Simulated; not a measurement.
# Eu2As2Co2F2, r2SCAN: a self-consistent calculation at fixed positions

Program: an electronic-structure code (development build), plane waves with its own PAW datasets. The cell is a known structure type with other elements put in, at an estimated volume. It was generated, and needn't be a real material.

## Input

Lengths are in Å, energies in eV and positions fractional. Keys for the starting density, mixing and convergence are left out.

```yaml
crystal:
  lattice:
    - [4.039439, 0.0, 0.0]
    - [0.0, 4.039439, 0.0]
    - [0.0, 0.0, 8.901258]
  atoms:
    - { symbol: Eu, position: [0.5, 0.0, 0.34531] }
    - { symbol: Eu, position: [0.0, 0.5, 0.65469] }
    - { symbol: As, position: [0.0, 0.5, 0.1684] }
    - { symbol: As, position: [0.5, 0.0, 0.8316] }
    - { symbol: Co, position: [0.0, 0.0, 0.0] }
    - { symbol: Co, position: [0.5, 0.5, 0.0] }
    - { symbol: F, position: [0.5, 0.5, 0.5] }
    - { symbol: F, position: [0.0, 0.0, 0.5] }
kpoints:
  mp_grid: { grid: [5, 5, 2], shift: [0.0, 0.0, 0.0] }
magnetization:
  spin_polarized: false
scf:
  occupations: { method: cold, width: 0.0465 }
hamiltonian:
  pseudopotentials: { kind: paw }
  xc: r2scan
basis:
  ecutwfc: 500
```

## Result

- Free energy: -39165.8741 eV per cell, -4895.7343 eV per atom (its zero depends on the PAW datasets)
- Energy extrapolated to zero smearing: -39165.8716 eV per cell
- Valence electrons: 112
- k-points at the start of the run: 26 (the crystal's symmetry wasn't imposed)
- Spin: not polarised

Electrons near each atom are the smooth valence density's integral over a sphere (radii in Å: Eu 1.40, As 1.40, Co 1.39, F 0.96). The spheres may overlap, only waves up to 11 Å⁻¹ are summed, and the values aren't ionic charges.

| Atom | Electrons |
|---|---|
| Eu 1 | 14.71 |
| Eu 2 | 14.71 |
| As 3 | 14.18 |
| As 4 | 14.18 |
| Co 5 | 16.43 |
| Co 6 | 16.43 |
| F 7 | 6.78 |
| F 8 | 6.78 |

Long-wave Fourier components of the smooth valence density, as its integral over the cell times exp(-iG·r), in electrons:

| h k l | d, Å | Re | Im |
|---|---|---|---|
| 0 0 1 | 8.901 | 15.6 | 0.00 |
| 0 0 2 | 4.451 | 19.8 | 0.00 |
| 0 1 1 | 3.678 | 0.00 | 1.20 |
| 0 1 -1 | 3.678 | 0.00 | -1.20 |
| 1 0 1 | 3.678 | 0.00 | -1.20 |
| 1 0 -1 | 3.678 | 0.00 | 1.20 |
| 0 1 2 | 2.991 | 0.00 | 35.0 |
| 0 1 -2 | 2.991 | 0.00 | -35.0 |
| 1 0 2 | 2.991 | 0.00 | -35.0 |
| 1 0 -2 | 2.991 | 0.00 | 35.0 |
| 0 0 3 | 2.967 | 12.8 | 0.00 |
| 1 1 0 | 2.856 | -2.68 | 0.00 |
| 1 -1 0 | 2.856 | -2.68 | 0.00 |
| 1 1 1 | 2.720 | 14.3 | 0.00 |

A later search on this cell and these settings reached a state 1.7 meV per atom lower, so the state above isn't the ground state.
